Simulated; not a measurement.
# Cd2Hf6, r2SCAN +U: a self-consistent calculation at fixed positions

Program: an electronic-structure code (development build), plane waves with its own PAW datasets. The cell is a known structure type with other elements put in, at an estimated volume. It was generated, and needn't be a real material.

## Input

Lengths are in Å, energies in eV and positions fractional. Keys for the starting density, mixing and convergence are left out.

```yaml
crystal:
  lattice:
    - [5.282891, 0.0, 0.0]
    - [0.0, 5.282891, 0.0]
    - [0.0, 0.0, 5.282891]
  atoms:
    - { symbol: Cd, position: [0.0, 0.0, 0.0] }
    - { symbol: Cd, position: [0.5, 0.5, 0.5] }
    - { symbol: Hf, position: [0.25, 0.0, 0.5] }
    - { symbol: Hf, position: [0.5, 0.75, 0.0] }
    - { symbol: Hf, position: [0.75, 0.0, 0.5] }
    - { symbol: Hf, position: [0.5, 0.25, 0.0] }
    - { symbol: Hf, position: [0.0, 0.5, 0.75] }
    - { symbol: Hf, position: [0.0, 0.5, 0.25] }
kpoints:
  mp_grid: { grid: [4, 4, 4], shift: [0.0, 0.0, 0.0] }
magnetization:
  spin_polarized: false
scf:
  occupations: { method: cold, width: 0.0579 }
  lower_state_search: "off"
hamiltonian:
  pseudopotentials: { kind: paw }
  xc: r2scan
  hubbard:
    projectors: all-electron-ortho-atomic
    sites: [{ species: Hf, l: d, u_eff: 4.51 }]
basis:
  ecutwfc: 500
```

## Result

- Free energy: -110903.3770 eV per cell, -13862.9221 eV per atom (its zero depends on the PAW datasets)
- Energy extrapolated to zero smearing: -110903.3770 eV per cell
- Valence electrons: 196
- k-points at the start of the run: 10
- Spin: not polarised

Electrons near each atom are the smooth valence density's integral over a sphere (radii in Å: Cd 1.40, Hf 1.40). The spheres may overlap, only waves up to 11 Å⁻¹ are summed, and the values aren't ionic charges.

| Atom | Electrons |
|---|---|
| Cd 1 | 19.32 |
| Cd 2 | 19.32 |
| Hf 3 | 24.27 |
| Hf 4 | 24.27 |
| Hf 5 | 24.27 |
| Hf 6 | 24.27 |
| Hf 7 | 24.27 |
| Hf 8 | 24.27 |

Eigenvalues of the Hubbard occupation matrices (for one spin):

- Hf 3 5d: 0.17 0.31 0.40 0.40 0.42
- Hf 4 5d: 0.17 0.31 0.40 0.40 0.42
- Hf 5 5d: 0.17 0.31 0.40 0.40 0.42
- Hf 6 5d: 0.17 0.31 0.40 0.40 0.42
- Hf 7 5d: 0.17 0.31 0.40 0.40 0.42
- Hf 8 5d: 0.17 0.31 0.40 0.40 0.42

Long-wave Fourier components of the smooth valence density, as its integral over the cell times exp(-iG·r), in electrons:

| h k l | d, Å | Re | Im |
|---|---|---|---|
| 0 1 1 | 3.736 | -8.95 | 0.00 |
| 0 1 -1 | 3.736 | -8.95 | 0.00 |
| 1 0 1 | 3.736 | -8.95 | 0.00 |
| 1 0 -1 | 3.736 | -8.95 | 0.00 |
| 1 1 0 | 3.736 | -8.95 | 0.00 |
| 1 -1 0 | 3.736 | -8.95 | 0.00 |
| 0 0 2 | 2.641 | 57.1 | 0.00 |
| 0 2 0 | 2.641 | 57.1 | 0.00 |
| 2 0 0 | 2.641 | 57.1 | 0.00 |
| 0 1 2 | 2.363 | 57.5 | 0.00 |
| 0 1 -2 | 2.363 | 57.5 | 0.00 |
| 0 2 1 | 2.363 | -57.5 | 0.00 |
| 0 2 -1 | 2.363 | -57.5 | 0.00 |
| 1 0 2 | 2.363 | -57.5 | 0.00 |

This state isn't known to be the ground state.
